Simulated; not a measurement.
# Li2GePd, a composed functional: a self-consistent calculation at fixed positions

Program: an electronic-structure code (development build), plane waves with its own PAW datasets. The cell is a known structure type with other elements put in, at an estimated volume. It was generated, and needn't be a real material.

## Input

Lengths are in Å, energies in eV and positions fractional. Keys for the starting density, mixing and convergence are left out.

```yaml
crystal:
  lattice:
    - [0.0, 2.97293677, 2.97293677]
    - [2.97293677, 0.0, 2.97293677]
    - [2.97293677, 2.97293677, 0.0]
  atoms:
    - { symbol: Li, position: [0.25, 0.25, 0.25] }
    - { symbol: Li, position: [0.5, 0.5, 0.5] }
    - { symbol: Ge, position: [0.0, 0.0, 0.0] }
    - { symbol: Pd, position: [0.75, 0.75, 0.75], spin: 1.0 }
kpoints:
  mp_grid: { grid: [5, 5, 5], shift: [0, 0, 0] }
magnetization:
  spin_polarized: true
scf:
  occupations: { method: fermi_dirac, width: 0.0179 }
hamiltonian:
  pseudopotentials: { kind: paw }
  xc:
    exchange: pbe
    correlation: pbe
    exx: { coeff: 0.19, omega: 0.187 }
basis:
  ecutwfc: 420
```

## Result

- Free energy: -11682.0301 eV per cell, -2920.5075 eV per atom (its zero depends on the PAW datasets)
- Energy extrapolated to zero smearing: -11682.0287 eV per cell
- Valence electrons: 38
- k-points at the start of the run: 10
- Spin: collinear, with every site's spin moment under 0.01 μB

Electrons near each atom are the smooth valence density's integral over a sphere (radii in Å: Li 1.40, Ge 1.40, Pd 1.40). The spheres may overlap, only waves up to 11 Å⁻¹ are summed, and the values aren't ionic charges.

| Atom | Electrons |
|---|---|
| Li 1 | 3.12 |
| Li 2 | 3.08 |
| Ge 3 | 13.16 |
| Pd 4 | 17.53 |

Long-wave Fourier components of the smooth valence density, as the integral over the cell of the density times exp(-iG·r), in electrons:

| h k l | d, Å | Re | Im |
|---|---|---|---|
| 0 0 1 | 3.433 | 8.34 | 10.8 |
| 0 1 0 | 3.433 | 8.34 | 10.8 |
| 1 0 0 | 3.433 | 8.34 | 10.8 |
| 1 1 1 | 3.433 | 8.34 | -10.8 |
| 0 1 1 | 2.973 | -1.97 | 0.00 |
| 1 0 1 | 2.973 | -1.97 | 0.00 |
| 1 1 0 | 2.973 | -1.97 | 0.00 |
| 0 1 -1 | 2.102 | 18.5 | 0.00 |
| 1 0 -1 | 2.102 | 18.5 | 0.00 |
| 1 1 2 | 2.102 | 18.5 | 0.00 |
| 1 -1 0 | 2.102 | 18.5 | 0.00 |
| 1 2 1 | 2.102 | 18.5 | 0.00 |
| 2 1 1 | 2.102 | 18.5 | 0.00 |
| 0 1 2 | 1.793 | 5.23 | -4.74 |

This state isn't known to be the ground state.
